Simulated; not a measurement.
# Ge2Cd2Ba, a composed functional: a self-consistent calculation at fixed positions

Program: an electronic-structure code (development build), plane waves with its own PAW datasets. The cell is a slab in vacuum. It was generated, and needn't be a real material.

## Input

Lengths are in Å, energies in eV and positions fractional. Keys for the starting density, mixing and convergence are left out.

```yaml
crystal:
  lattice:
    - [4.628048, 0.0, 0.0]
    - [2.354157, 6.154053, 0.0]
    - [0.0, 0.0, 20.1549272]
  atoms:
    - { symbol: Ge, position: [0.341886, 0.315103, 0.45289421] }
    - { symbol: Ge, position: [0.527596, 0.913709, 0.49653075] }
    - { symbol: Cd, position: [0.149378, 0.705059, 0.5319306] }
    - { symbol: Cd, position: [0.688897, 0.542319, 0.4217331] }
    - { symbol: Ba, position: [0.863756, 0.268158, 0.5782669] }
kpoints:
  mp_grid: { grid: [4, 3, 1], shift: [0.5, 0.0, 0.0] }
magnetization:
  spin_polarized: false
scf:
  occupations: { method: fermi_dirac }
  lower_state_search: "off"
hamiltonian:
  pseudopotentials: { kind: paw }
  xc:
    exchange: { pbe: { weight: 1.0, kappa: 0.909, mu: 0.2053 } }
    correlation: lyp
efield:
  axis: 3
  dipole_correction: true
basis:
  ecutwfc: 420
```

## Result

- Free energy: -30994.1382 eV per cell, -6198.8276 eV per atom (its zero depends on the PAW datasets)
- Energy extrapolated to zero smearing: -30994.0945 eV per cell
- Valence electrons: 78
- k-points at the start of the run: 6
- Spin: not polarised

Electrons near each atom are the smooth valence density's integral over a sphere (radii in Å: Ge 1.40, Cd 1.40, Ba 1.40). The spheres may overlap, only waves up to 11 Å⁻¹ are summed, and the values aren't ionic charges.

| Atom | Electrons |
|---|---|
| Ge 1 | 12.81 |
| Ge 2 | 12.84 |
| Cd 3 | 18.78 |
| Cd 4 | 18.72 |
| Ba 5 | 7.33 |

Long-wave Fourier components of the smooth valence density, as its integral over the cell times exp(-iG·r), in electrons:

| h k l | d, Å | Re | Im |
|---|---|---|---|
| 0 0 1 | 20.155 | -72.5 | -5.24 |
| 0 0 2 | 10.078 | 57.9 | 9.23 |
| 0 0 3 | 6.718 | -38.6 | -10.8 |
| 0 1 0 | 6.154 | -17.3 | 9.73 |
| 0 1 1 | 5.886 | 13.4 | -2.24 |
| 0 1 -1 | 5.886 | 15.9 | -18.0 |
| 0 1 2 | 5.252 | -4.30 | -2.45 |
| 0 1 -2 | 5.252 | -11.1 | 24.7 |
| 0 0 4 | 5.039 | 19.4 | 9.49 |
| 0 1 3 | 4.538 | -8.44 | 3.44 |
| 0 1 -3 | 4.538 | 5.24 | -27.6 |
| 1 1 0 | 4.341 | -1.46 | -1.81 |
| 1 0 0 | 4.323 | -10.4 | -1.60 |
| 1 1 1 | 4.244 | -3.44 | 4.91 |

This state isn't known to be the ground state.
